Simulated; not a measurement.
# ClLuO4As2, a composed functional: a self-consistent calculation at fixed positions

Program: an electronic-structure code (development build), plane waves with its own PAW datasets. The cell is a known structure type with other elements put in, at an estimated volume, with no exact symmetry. It was generated, and needn't be a real material.

## Input

Lengths are in Å, energies in eV and positions fractional. Keys for the starting density, mixing and convergence are left out.

```yaml
crystal:
  lattice:
    - [3.72398509, -0.02570409, -0.05466192]
    - [-0.02570409, 3.66945112, -0.04275751]
    - [-0.12661718, -0.09904281, 8.4189088]
  atoms:
    - { symbol: Cl, position: [0.981754, 0.985502, 0.494827] }
    - { symbol: Lu, position: [0.993989, 0.002681, 0.99296] }
    - { symbol: O, position: [0.4972, 0.996691, 0.849648] }
    - { symbol: O, position: [0.005375, 0.520978, 0.849831] }
    - { symbol: O, position: [0.501303, 0.012681, 0.152674] }
    - { symbol: O, position: [0.994836, 0.500448, 0.149029] }
    - { symbol: As, position: [0.494431, 0.496336, 0.716474] }
    - { symbol: As, position: [0.507349, 0.490974, 0.279962] }
kpoints:
  mp_grid: { grid: [5, 5, 2], shift: [0.5, 0.0, 0.0] }
magnetization:
  spin_polarized: false
scf:
  occupations: { method: fermi_dirac }
  lower_state_search: "off"
hamiltonian:
  pseudopotentials: { kind: paw }
  xc: { exchange: { slater: 0.77, rpbe: 0.23 }, correlation: pbe }
basis:
  ecutwfc: 420
```

## Result

- Free energy: -27270.4396 eV per cell, -3408.8049 eV per atom (its zero depends on the PAW datasets)
- Energy extrapolated to zero smearing: -27270.4353 eV per cell
- Valence electrons: 86
- k-points at the start of the run: 26
- Spin: not polarised

Electrons near each atom are the smooth valence density's integral over a sphere (radii in Å: Cl 1.28, Lu 1.40, O 0.95, As 1.40). The spheres may overlap, only waves up to 11 Å⁻¹ are summed, and the values aren't ionic charges.

| Atom | Electrons |
|---|---|
| Cl 1 | 6.07 |
| Lu 2 | 23.33 |
| O 3 | 5.63 |
| O 4 | 5.64 |
| O 5 | 5.62 |
| O 6 | 5.61 |
| As 7 | 13.62 |
| As 8 | 13.70 |

Long-wave Fourier components of the smooth valence density, as its integral over the cell times exp(-iG·r), in electrons:

| h k l | d, Å | Re | Im |
|---|---|---|---|
| 0 0 1 | 8.414 | 25.1 | 0.71 |
| 0 0 2 | 4.207 | -3.10 | 1.64 |
| 1 0 0 | 3.723 | 1.62 | 1.31 |
| 0 1 0 | 3.668 | 1.62 | -0.42 |
| 1 0 -1 | 3.443 | 17.7 | -0.62 |
| 0 1 -1 | 3.392 | 19.8 | -1.02 |
| 1 0 1 | 3.367 | 19.9 | 0.98 |
| 0 1 1 | 3.334 | 17.3 | 0.40 |
| 1 0 -2 | 2.830 | 37.3 | -1.08 |
| 0 0 3 | 2.805 | 7.73 | 2.34 |
| 0 1 -2 | 2.798 | 37.4 | -1.55 |
| 1 0 2 | 2.747 | 36.5 | 2.82 |
| 0 1 2 | 2.733 | 35.1 | 2.67 |
| 1 -1 0 | 2.632 | 20.4 | -0.70 |

This state isn't known to be the ground state.
